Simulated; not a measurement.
# Br4IrRe, r2SCAN: a self-consistent calculation at fixed positions

Program: an electronic-structure code (development build), plane waves with its own PAW datasets. The cell is a crystal's, with a point defect. It was generated, and needn't be a real material.

## Input

Lengths are in Å, energies in eV and positions fractional. Keys for the starting density, mixing and convergence are left out.

```yaml
crystal:
  lattice:
    - [4.263833, 4.502268, -0.058961]
    - [4.233348, -4.473237, -0.011082]
    - [0.031448, 0.020472, -3.83034]
  atoms:
    - { symbol: Br, position: [0.160694, 0.799247, 0.546747] }
    - { symbol: Br, position: [0.847808, 0.220842, 0.507354] }
    - { symbol: Ir, position: [0.978377, 0.038977, 0.973499] }
    - { symbol: Br, position: [0.283822, 0.305226, 0.004129] }
    - { symbol: Br, position: [0.714933, 0.720727, 0.988458] }
    - { symbol: Re, position: [0.477616, 0.484037, 0.596959] }
kpoints:
  mp_grid: { grid: [3, 3, 5], shift: [0.0, 0.0, 0.0] }
magnetization:
  spin_polarized: false
scf:
  occupations: { method: fermi_dirac, width: 0.0494 }
  lower_state_search: "off"
hamiltonian:
  pseudopotentials: { kind: paw }
  xc: r2scan
basis:
  ecutwfc: 500
```

## Result

- Free energy: -33996.9928 eV per cell, -5666.1655 eV per atom (its zero depends on the PAW datasets)
- Energy extrapolated to zero smearing: -33996.9678 eV per cell
- Valence electrons: 60
- k-points at the start of the run: 23
- Spin: not polarised

Electrons near each atom are the smooth valence density's integral over a sphere (radii in Å: Br 1.40, Ir 1.40, Re 1.40). The spheres may overlap, only waves up to 11 Å⁻¹ are summed, and the values aren't ionic charges.

| Atom | Electrons |
|---|---|
| Br 1 | 6.14 |
| Br 2 | 6.38 |
| Ir 3 | 16.17 |
| Br 4 | 6.52 |
| Br 5 | 6.23 |
| Re 6 | 13.56 |

Long-wave Fourier components of the smooth valence density, as its integral over the cell times exp(-iG·r), in electrons:

| h k l | d, Å | Re | Im |
|---|---|---|---|
| 1 0 0 | 6.191 | 5.81 | 0.03 |
| 0 1 0 | 6.149 | 1.44 | -4.70 |
| 1 -1 0 | 4.487 | 26.2 | 5.86 |
| 1 1 0 | 4.248 | 23.7 | 1.07 |
| 0 0 1 | 3.830 | 3.76 | 9.41 |
| 1 0 1 | 3.285 | 13.6 | -0.22 |
| 0 1 1 | 3.258 | 14.2 | -4.55 |
| 0 1 -1 | 3.244 | 14.3 | 1.62 |
| 1 0 -1 | 3.229 | 11.8 | 5.24 |
| 2 0 0 | 3.095 | 10.5 | 5.26 |
| 0 2 0 | 3.075 | 7.25 | -1.64 |
| 1 -1 1 | 2.929 | 11.0 | 9.57 |
| 1 -1 -1 | 2.898 | 11.4 | -1.87 |
| 1 1 1 | 2.868 | -6.99 | 4.91 |

This state isn't known to be the ground state.
